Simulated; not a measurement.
# S2Au2Na2, ωPBEh: a self-consistent calculation at fixed positions

Program: an electronic-structure code (development build), plane waves with its own PAW datasets. The cell is a known structure type with other elements put in, at an estimated volume. It was generated, and needn't be a real material.

## Input

Lengths are in Å, energies in eV and positions fractional. Keys for the starting density, mixing and convergence are left out.

```yaml
crystal:
  lattice:
    - [4.351644, 0.0, 0.0]
    - [-2.175822, 3.768636, 0.0]
    - [0.0, 0.0, 8.082985]
  atoms:
    - { symbol: S, position: [0.3333, 0.6667, 0.75] }
    - { symbol: S, position: [0.6666, 0.3333, 0.25] }
    - { symbol: Au, position: [0.3333, 0.6667, 0.25] }
    - { symbol: Au, position: [0.6666, 0.3333, 0.75] }
    - { symbol: Na, position: [0.0, 0.0, 0.0] }
    - { symbol: Na, position: [0.0, 0.0, 0.5] }
kpoints:
  mp_grid: { grid: [3, 3, 2], shift: [0, 0, 0] }
magnetization:
  spin_polarized: false
scf:
  occupations: { method: methfessel_paxton, width: 0.0763 }
hamiltonian:
  pseudopotentials: { kind: paw }
  xc: wpbeh
basis:
  ecutwfc: 420
```

## Result

The hybrid ran on the mesh above. Its free energy and density were then corrected to a 5×5×3 mesh, by adding the change that a PBE run showed between the two meshes.

- Free energy: -31065.2848 eV per cell, -5177.5475 eV per atom (its zero depends on the PAW datasets)
- Valence electrons: 68
- k-points at the start of the run: 8
- Spin: not polarised

Electrons near each atom are the smooth valence density's integral over a sphere (radii in Å: S 1.32, Au 1.40, Na 1.40). The spheres may overlap, only waves up to 11 Å⁻¹ are summed, and the values aren't ionic charges.

| Atom | Electrons |
|---|---|
| S 1 | 5.34 |
| S 2 | 5.34 |
| Au 3 | 17.86 |
| Au 4 | 17.86 |
| Na 5 | 8.19 |
| Na 6 | 8.19 |

Long-wave Fourier components of the smooth valence density, as the integral over the cell of the density times exp(-iG·r), in electrons:

| h k l | d, Å | Re | Im |
|---|---|---|---|
| 0 0 2 | 4.042 | -21.7 | 0.00 |
| 0 1 0 | 3.769 | -3.14 | 0.00 |
| 1 0 0 | 3.769 | -3.16 | -0.01 |
| 1 -1 0 | 3.769 | -3.16 | -0.01 |
| 0 1 1 | 3.416 | 17.0 | 0.00 |
| 0 1 -1 | 3.416 | -17.0 | 0.00 |
| 1 0 1 | 3.416 | -17.0 | -0.01 |
| 1 0 -1 | 3.416 | 17.0 | 0.01 |
| 1 -1 1 | 3.416 | 17.0 | 0.01 |
| 1 -1 -1 | 3.416 | -17.0 | -0.01 |
| 0 1 2 | 2.756 | 25.8 | 0.00 |
| 0 1 -2 | 2.756 | 25.8 | 0.00 |
| 1 0 2 | 2.756 | 25.8 | 0.00 |
| 1 0 -2 | 2.756 | 25.8 | 0.00 |

This state isn't known to be the ground state.
